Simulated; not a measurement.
# TiS2Li, PBE: a self-consistent calculation at fixed positions

Program: an electronic-structure code (development build), plane waves with its own PAW datasets. The cell is strained, with displaced atoms. It was generated, and needn't be a real material.

## Input

Lengths are in Å, energies in eV and positions fractional. Keys for the starting density, mixing and convergence are left out.

```yaml
crystal:
  lattice:
    - [3.42334, 0.015149, -0.010057]
    - [-1.69855, 3.013889, 0.030351]
    - [-0.016818, 0.048896, 5.73403]
  atoms:
    - { symbol: Ti, position: [0.932431, 0.969419, 0.979503], spin: 1, spin_axis: [1.0, 0.0, 0.0] }
    - { symbol: S, position: [0.362168, 0.693462, 0.302554] }
    - { symbol: S, position: [0.698381, 0.338635, 0.73044] }
    - { symbol: Li, position: [0.00272, 0.988693, 0.490161] }
kpoints:
  mp_grid: { grid: [6, 6, 3], shift: [0.0, 0.5, 0.5] }
magnetization:
  noncollinear: true
  spin_orbit: false
  spin_spiral: { q: [0.0, 0.0, 0.0] }
scf:
  occupations: { method: fermi_dirac }
hamiltonian:
  pseudopotentials: { kind: paw }
  xc: pbe
basis:
  ecutwfc: 420
```

## Result

- Free energy: -4513.0372 eV per cell, -1128.2593 eV per atom (its zero depends on the PAW datasets)
- Energy extrapolated to zero smearing: -4512.9937 eV per cell
- Valence electrons: 27
- k-points at the start of the run: 54
- Spin: spinor wavefunctions, with every site's spin moment under 0.01 μB

Electrons near each atom are the smooth valence density's integral over a sphere (radii in Å: Ti 1.40, S 1.32, Li 1.40). The spheres may overlap, only waves up to 11 Å⁻¹ are summed, and the values aren't ionic charges.

| Atom | Electrons |
|---|---|
| Ti 1 | 10.91 |
| S 2 | 5.40 |
| S 3 | 5.52 |
| Li 4 | 3.61 |

Long-wave Fourier components of the smooth valence density, as its integral over the cell times exp(-iG·r), in electrons:

| h k l | d, Å | Re | Im |
|---|---|---|---|
| 0 0 1 | 5.733 | 5.38 | 1.33 |
| 0 1 0 | 3.021 | 6.73 | 1.79 |
| 1 0 0 | 2.990 | 5.93 | 3.48 |
| 1 -1 0 | 2.967 | 5.94 | 1.78 |
| 0 0 2 | 2.867 | 4.17 | 3.01 |
| 0 1 1 | 2.692 | 8.60 | 1.01 |
| 1 0 1 | 2.654 | 0.84 | 4.33 |
| 0 1 -1 | 2.654 | 1.50 | 0.39 |
| 1 -1 -1 | 2.650 | 1.93 | 0.92 |
| 1 0 -1 | 2.647 | 8.43 | 1.70 |
| 1 -1 1 | 2.621 | 7.93 | 1.62 |
| 0 1 2 | 2.097 | 6.14 | 2.54 |
| 1 -1 -2 | 2.076 | 8.15 | -0.22 |
| 1 0 2 | 2.072 | 6.79 | 2.74 |

This state isn't known to be the ground state.
